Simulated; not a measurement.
# Ag2Sm2, a composed functional: a self-consistent calculation at fixed positions

Program: an electronic-structure code (development build), plane waves with its own PAW datasets. The cell is strained, with displaced atoms. It was generated, and needn't be a real material.

## Input

Lengths are in Å, energies in eV and positions fractional. Keys for the starting density, mixing and convergence are left out.

```yaml
crystal:
  lattice:
    - [7.05932, 0.089012, 0.117436]
    - [0.044506, 3.550273, 0.024536]
    - [0.058718, 0.024536, 3.666039]
  atoms:
    - { symbol: Ag, position: [0.012299, 0.998975, 0.045752] }
    - { symbol: Ag, position: [0.499986, 0.040079, 0.930409] }
    - { symbol: Sm, position: [0.25459, 0.444539, 0.565464] }
    - { symbol: Sm, position: [0.775588, 0.488454, 0.477776] }
kpoints:
  mp_grid: { grid: [3, 5, 5], shift: [0.5, 0.5, 0.0] }
magnetization:
  spin_polarized: false
scf:
  occupations: { method: fermi_dirac }
  lower_state_search: standard
hamiltonian:
  pseudopotentials: { kind: paw }
  xc: { exchange: r2scan, correlation: pbe }
basis:
  ecutwfc: 500
```

## Result

- Free energy: -31711.4917 eV per cell, -7927.8729 eV per atom (its zero depends on the PAW datasets)
- Energy extrapolated to zero smearing: -31711.3690 eV per cell
- Valence electrons: 70
- k-points at the start of the run: 38
- Spin: not polarised

Electrons near each atom are the smooth valence density's integral over a sphere (radii in Å: Ag 1.40, Sm 1.40). The spheres may overlap, only waves up to 11 Å⁻¹ are summed, and the values aren't ionic charges.

| Atom | Electrons |
|---|---|
| Ag 1 | 18.28 |
| Ag 2 | 18.23 |
| Sm 3 | 13.86 |
| Sm 4 | 13.80 |

Long-wave Fourier components of the smooth valence density, as its integral over the cell times exp(-iG·r), in electrons:

| h k l | d, Å | Re | Im |
|---|---|---|---|
| 1 0 0 | 7.055 | 1.78 | -1.53 |
| 0 0 1 | 3.664 | 7.14 | 4.71 |
| 0 1 0 | 3.549 | 8.36 | -7.61 |
| 2 0 0 | 3.527 | 8.53 | 1.58 |
| 1 0 1 | 3.296 | 4.18 | -11.4 |
| 1 0 -1 | 3.210 | -5.19 | 8.15 |
| 1 1 0 | 3.203 | -3.31 | 1.95 |
| 1 -1 0 | 3.139 | 1.59 | -4.74 |
| 2 0 1 | 2.583 | 34.0 | -4.70 |
| 0 1 1 | 2.566 | 36.1 | 0.05 |
| 2 1 0 | 2.534 | 35.4 | -4.04 |
| 0 1 -1 | 2.533 | 31.3 | 0.69 |
| 2 0 -1 | 2.501 | 33.5 | -3.83 |
| 2 -1 0 | 2.471 | 33.8 | -4.50 |

This state isn't known to be the ground state.
